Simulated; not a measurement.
# Ni2CeSi2, PBE: a self-consistent calculation at fixed positions

Program: an electronic-structure code (development build), plane waves with its own PAW datasets. The cell is strained, with displaced atoms. It was generated, and needn't be a real material.

## Input

Lengths are in Å, energies in eV and positions fractional. Keys for the starting density, mixing and convergence are left out.

```yaml
crystal:
  lattice:
    - [0.029513, 3.998703, -0.004398]
    - [4.051111, 0.029513, 0.002124]
    - [2.037792, 2.019328, -4.86694]
  atoms:
    - { symbol: Ni, position: [0.749477, 0.237299, 0.533661] }
    - { symbol: Ni, position: [0.254936, 0.740937, 0.496766] }
    - { symbol: Ce, position: [0.011, 0.977425, 0.010455] }
    - { symbol: Si, position: [0.379756, 0.36981, 0.258878] }
    - { symbol: Si, position: [0.631173, 0.5975, 0.737522] }
kpoints:
  mp_grid: { grid: [5, 5, 4], shift: [0.0, 0.5, 0.5] }
magnetization:
  spin_polarized: true
scf:
  occupations: { method: fermi_dirac, width: 0.0193 }
hamiltonian:
  pseudopotentials: { kind: paw }
  xc: pbe
basis:
  ecutwfc: 420
```

## Result

- Free energy: -19530.4344 eV per cell, -3906.0869 eV per atom (its zero depends on the PAW datasets)
- Energy extrapolated to zero smearing: -19530.4303 eV per cell
- Valence electrons: 56
- k-points at the start of the run: 50
- Spin: collinear
- Total spin moment of the cell: about 0.3 μB

Electrons near each atom are the smooth valence density's integral over a sphere (radii in Å: Ni 1.38, Ce 1.40, Si 1.40). The spheres may overlap, only waves up to 11 Å⁻¹ are summed, and the values aren't ionic charges. The spin moments are the program's own, from other spheres that don't overlap.

| Atom | Electrons | Spin moment, μB |
|---|---|---|
| Ni 1 | 17.95 | 0.02 |
| Ni 2 | 17.92 | 0.03 |
| Ce 3 | 9.34 | 0.26 |
| Si 4 | 3.60 | 0.00 |
| Si 5 | 3.82 | 0.00 |

Long-wave Fourier components of the smooth valence density, as its integral over the cell times exp(-iG·r), in electrons:

| h k l | d, Å | Re | Im |
|---|---|---|---|
| 0 0 1 | 4.866 | -24.0 | 2.51 |
| 0 1 0 | 3.741 | 3.84 | 0.63 |
| 0 1 1 | 3.738 | 7.24 | 0.15 |
| 1 0 1 | 3.701 | 0.87 | -0.47 |
| 1 0 0 | 3.696 | 3.17 | -0.34 |
| 1 1 1 | 2.867 | -20.6 | 1.30 |
| 1 -1 0 | 2.825 | -20.7 | 1.08 |
| 0 1 -1 | 2.533 | 0.81 | 0.23 |
| 0 1 2 | 2.531 | -1.26 | 0.84 |
| 1 0 2 | 2.522 | 9.18 | -1.72 |
| 1 0 -1 | 2.516 | 7.28 | 0.22 |
| 1 1 2 | 2.471 | 26.4 | -3.48 |
| 1 1 0 | 2.469 | 27.4 | 1.53 |
| 1 -1 1 | 2.446 | 26.5 | -5.04 |

This state isn't known to be the ground state. An open f shell has many self-consistent states, and a run often ends in a higher one.
